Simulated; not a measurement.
# Zr2In2Au4, a composed functional: a self-consistent calculation at fixed positions

Program: an electronic-structure code (development build), plane waves with its own PAW datasets. The cell is strained, with displaced atoms. It was generated, and needn't be a real material.

## Input

Lengths are in Å, energies in eV and positions fractional. Keys for the starting density, mixing and convergence are left out.

```yaml
crystal:
  lattice:
    - [-3.379188, 0.024466, 3.384424]
    - [3.430342, 0.015541, 3.435578]
    - [-0.008925, 6.543585, 0.040006]
  atoms:
    - { symbol: Zr, position: [0.962965, 0.025987, 0.504255] }
    - { symbol: Zr, position: [0.559114, 0.493507, 0.017914] }
    - { symbol: In, position: [0.986744, 0.03796, 0.011128] }
    - { symbol: In, position: [0.488804, 0.54974, 0.49723] }
    - { symbol: Au, position: [0.992156, 0.532868, 0.267503] }
    - { symbol: Au, position: [0.527843, 0.962016, 0.79707] }
    - { symbol: Au, position: [0.94045, 0.52515, 0.70947] }
    - { symbol: Au, position: [0.489543, 0.013329, 0.221818] }
kpoints:
  mp_grid: { grid: [4, 4, 3], shift: [0.0, 0.5, 0.0] }
magnetization:
  spin_polarized: false
scf:
  occupations: { method: fermi_dirac, width: 0.0378 }
  lower_state_search: "off"
hamiltonian:
  pseudopotentials: { kind: paw }
  xc: { exchange: r2scan, correlation: pbe }
basis:
  ecutwfc: 500
```

## Result

- Free energy: -72261.1664 eV per cell, -9032.6458 eV per atom (its zero depends on the PAW datasets)
- Energy extrapolated to zero smearing: -72261.1566 eV per cell
- Valence electrons: 126
- k-points at the start of the run: 24
- Spin: not polarised

Electrons near each atom are the smooth valence density's integral over a sphere (radii in Å: Zr 1.40, In 1.40, Au 1.40). The spheres may overlap, only waves up to 11 Å⁻¹ are summed, and the values aren't ionic charges.

| Atom | Electrons |
|---|---|
| Zr 1 | 9.97 |
| Zr 2 | 10.12 |
| In 3 | 11.62 |
| In 4 | 11.62 |
| Au 5 | 18.10 |
| Au 6 | 18.10 |
| Au 7 | 18.12 |
| Au 8 | 18.10 |

Long-wave Fourier components of the smooth valence density, as its integral over the cell times exp(-iG·r), in electrons:

| h k l | d, Å | Re | Im |
|---|---|---|---|
| 0 0 1 | 6.543 | 1.73 | -2.78 |
| 0 1 0 | 4.855 | 0.10 | 6.97 |
| 1 0 0 | 4.782 | -0.48 | 13.5 |
| 0 1 1 | 3.911 | 10.4 | -4.07 |
| 0 1 -1 | 3.887 | 17.8 | -4.28 |
| 1 0 1 | 3.880 | -14.7 | 1.38 |
| 1 0 -1 | 3.842 | -0.19 | 1.79 |
| 1 1 0 | 3.409 | -22.0 | -6.42 |
| 1 -1 0 | 3.405 | -20.5 | -0.96 |
| 0 0 2 | 3.272 | -16.8 | -3.41 |
| 1 1 1 | 3.039 | 3.38 | -1.85 |
| 1 -1 1 | 3.024 | -4.92 | -0.63 |
| 1 -1 -1 | 3.017 | 2.25 | -3.75 |
| 1 1 -1 | 3.009 | -6.42 | -1.13 |

This state isn't known to be the ground state.
